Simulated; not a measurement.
# Mg2O2, r2SCAN: a self-consistent calculation at fixed positions

Program: an electronic-structure code (development build), plane waves with its own PAW datasets. The cell is strained, with displaced atoms. It was generated, and needn't be a real material.

## Input

Lengths are in Å, energies in eV and positions fractional. Keys for the starting density, mixing and convergence are left out.

```yaml
crystal:
  lattice:
    - [-2.160399, 4.43059, 2.310128]
    - [2.166548, 0.026362, 2.263553]
    - [2.187631, 2.226271, 0.005279]
  atoms:
    - { symbol: Mg, position: [0.96408, 0.959657, 0.076419] }
    - { symbol: Mg, position: [0.508115, 0.449611, 0.960448] }
    - { symbol: O, position: [0.264871, 0.782933, 0.486677] }
    - { symbol: O, position: [0.75733, 0.209213, 0.496418] }
kpoints:
  mp_grid: { grid: [4, 7, 7], shift: [0.5, 0.5, 0.0] }
magnetization:
  spin_polarized: false
scf:
  occupations: { method: fermi_dirac, width: 0.0105 }
  lower_state_search: "off"
hamiltonian:
  pseudopotentials: { kind: paw }
  xc: r2scan
basis:
  ecutwfc: 500
```

## Result

- Free energy: -4995.7127 eV per cell, -1248.9282 eV per atom (its zero depends on the PAW datasets)
- Energy extrapolated to zero smearing: -4995.7127 eV per cell
- Valence electrons: 32
- k-points at the start of the run: 98
- Spin: not polarised

Electrons near each atom are the smooth valence density's integral over a sphere (radii in Å: Mg 1.40, O 0.95). The spheres may overlap, only waves up to 11 Å⁻¹ are summed, and the values aren't ionic charges.

| Atom | Electrons |
|---|---|
| Mg 1 | 9.40 |
| Mg 2 | 9.34 |
| O 3 | 5.69 |
| O 4 | 5.78 |

Long-wave Fourier components of the smooth valence density, as its integral over the cell times exp(-iG·r), in electrons:

| h k l | d, Å | Re | Im |
|---|---|---|---|
| 1 0 0 | 5.142 | -0.49 | 2.26 |
| 0 1 0 | 2.704 | 2.10 | -0.39 |
| 1 0 1 | 2.673 | -0.15 | -3.06 |
| 0 1 1 | 2.643 | -0.82 | -5.22 |
| 1 1 1 | 2.576 | 4.40 | 3.21 |
| 2 0 0 | 2.571 | 4.44 | 3.38 |
| 0 0 1 | 2.569 | 4.12 | -1.88 |
| 1 -1 0 | 2.536 | 4.85 | -1.80 |
| 1 1 0 | 2.272 | 18.5 | 4.21 |
| 2 0 1 | 2.214 | 19.1 | 0.12 |
| 1 -1 -1 | 2.175 | 17.0 | -1.86 |
| 2 1 1 | 2.068 | 2.04 | -1.48 |
| 1 0 -1 | 2.046 | -0.81 | 5.49 |
| 2 -1 0 | 2.000 | -0.72 | 3.65 |

This state isn't known to be the ground state.
